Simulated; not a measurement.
# H2BaGa2, LDA: a self-consistent calculation at fixed positions

Program: an electronic-structure code (development build), plane waves with its own PAW datasets. The cell is strained, with displaced atoms. It was generated, and needn't be a real material.

## Input

Lengths are in Å, energies in eV and positions fractional. Keys for the starting density, mixing and convergence are left out.

```yaml
crystal:
  lattice:
    - [2.280154, 4.087976, -0.031227]
    - [-2.219778, 4.053118, 0.063566]
    - [-0.102548, 0.020198, 4.889989]
  atoms:
    - { symbol: H, position: [0.345518, 0.317336, 0.136626] }
    - { symbol: H, position: [0.67426, 0.669057, 0.882422] }
    - { symbol: Ba, position: [0.005775, 0.97467, 0.986808] }
    - { symbol: Ga, position: [0.318427, 0.346101, 0.4692] }
    - { symbol: Ga, position: [0.669554, 0.677981, 0.530204] }
kpoints:
  mp_grid: { grid: [5, 5, 4], shift: [0.5, 0.0, 0.0] }
magnetization:
  spin_polarized: false
scf:
  occupations: { method: fermi_dirac }
  lower_state_search: "off"
hamiltonian:
  pseudopotentials: { kind: paw }
  xc: lda
basis:
  ecutwfc: 420
```

## Result

- Free energy: -13227.1538 eV per cell, -2645.4308 eV per atom (its zero depends on the PAW datasets)
- Energy extrapolated to zero smearing: -13227.1490 eV per cell
- Valence electrons: 38
- k-points at the start of the run: 51
- Spin: not polarised

Electrons near each atom are the smooth valence density's integral over a sphere (radii in Å: H 0.66, Ba 1.40, Ga 1.40). The spheres may overlap, only waves up to 11 Å⁻¹ are summed, and the values aren't ionic charges.

| Atom | Electrons |
|---|---|
| H 1 | 0.66 |
| H 2 | 0.64 |
| Ba 3 | 7.36 |
| Ga 4 | 12.16 |
| Ga 5 | 12.10 |

Long-wave Fourier components of the smooth valence density, as its integral over the cell times exp(-iG·r), in electrons:

| h k l | d, Å | Re | Im |
|---|---|---|---|
| 0 0 1 | 4.887 | -14.4 | 0.42 |
| 1 1 0 | 4.070 | -7.04 | 1.11 |
| 1 0 0 | 3.962 | -5.07 | -0.49 |
| 0 1 0 | 3.910 | -6.12 | 1.56 |
| 1 1 1 | 3.141 | 16.9 | 0.25 |
| 1 0 -1 | 3.128 | 15.4 | -0.01 |
| 0 1 1 | 3.116 | 8.29 | 0.46 |
| 1 1 -1 | 3.114 | 9.17 | -0.19 |
| 1 0 1 | 3.029 | 7.08 | 0.53 |
| 0 1 -1 | 2.994 | 15.7 | -0.64 |
| 0 0 2 | 2.443 | 17.0 | 0.40 |
| 2 1 0 | 2.339 | 18.4 | 0.07 |
| 1 2 0 | 2.308 | 18.0 | -1.23 |
| 1 -1 0 | 2.248 | 17.5 | 1.28 |

This state isn't known to be the ground state.
